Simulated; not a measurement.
# S4GaInCd, r2SCAN: a self-consistent calculation at fixed positions

Program: an electronic-structure code (development build), plane waves with its own PAW datasets. The cell is strained, with displaced atoms. It was generated, and needn't be a real material.

## Input

Lengths are in Å, energies in eV and positions fractional. Keys for the starting density, mixing and convergence are left out.

```yaml
crystal:
  lattice:
    - [4.014574, 0.033114, -0.013321]
    - [-1.97861, 3.474131, -0.012771]
    - [-0.043297, -0.072929, 13.041003]
  atoms:
    - { symbol: S, position: [0.006766, 0.002492, 0.338365] }
    - { symbol: S, position: [0.333435, 0.675069, 0.102448] }
    - { symbol: Ga, position: [0.348459, 0.664276, 0.283613] }
    - { symbol: In, position: [0.324914, 0.665079, 0.800033] }
    - { symbol: Cd, position: [0.001782, 0.998736, 0.53898] }
    - { symbol: S, position: [0.684772, 0.347881, 0.923396] }
    - { symbol: S, position: [0.335157, 0.665421, 0.60986] }
kpoints:
  mp_grid: { grid: [5, 5, 2], shift: [0.0, 0.5, 0.0] }
magnetization:
  spin_polarized: false
scf:
  occupations: { method: fermi_dirac, width: 0.0625 }
  lower_state_search: "off"
hamiltonian:
  pseudopotentials: { kind: paw }
  xc: r2scan
basis:
  ecutwfc: 500
```

## Result

- Free energy: -21295.1173 eV per cell, -3042.1596 eV per atom (its zero depends on the PAW datasets)
- Energy extrapolated to zero smearing: -21295.0972 eV per cell
- Valence electrons: 70
- k-points at the start of the run: 26
- Spin: not polarised

Electrons near each atom are the smooth valence density's integral over a sphere (radii in Å: S 1.32, Ga 1.40, In 1.40, Cd 1.40). The spheres may overlap, only waves up to 11 Å⁻¹ are summed, and the values aren't ionic charges.

| Atom | Electrons |
|---|---|
| S 1 | 5.35 |
| S 2 | 5.00 |
| Ga 3 | 11.94 |
| In 4 | 11.26 |
| Cd 5 | 18.77 |
| S 6 | 4.98 |
| S 7 | 5.45 |

Long-wave Fourier components of the smooth valence density, as the integral over the cell of the density times exp(-iG·r), in electrons:

| h k l | d, Å | Re | Im |
|---|---|---|---|
| 0 0 1 | 13.040 | -15.3 | 2.18 |
| 0 0 2 | 6.520 | -0.73 | 1.57 |
| 0 0 3 | 4.347 | -8.76 | 17.0 |
| 1 0 0 | 3.505 | 3.97 | -18.4 |
| 0 1 0 | 3.490 | 3.75 | 18.7 |
| 1 -1 0 | 3.455 | 4.54 | 18.3 |
| 1 0 -1 | 3.394 | -14.8 | 0.14 |
| 0 1 -1 | 3.381 | -19.7 | -2.36 |
| 1 0 1 | 3.375 | -18.6 | 4.08 |
| 0 1 1 | 3.362 | -15.0 | -1.19 |
| 1 -1 -1 | 3.340 | -20.6 | -1.45 |
| 1 -1 1 | 3.340 | -14.6 | -2.10 |
| 0 0 4 | 3.260 | 8.07 | -28.7 |
| 1 0 -2 | 3.102 | 17.0 | 19.0 |

This state isn't known to be the ground state.
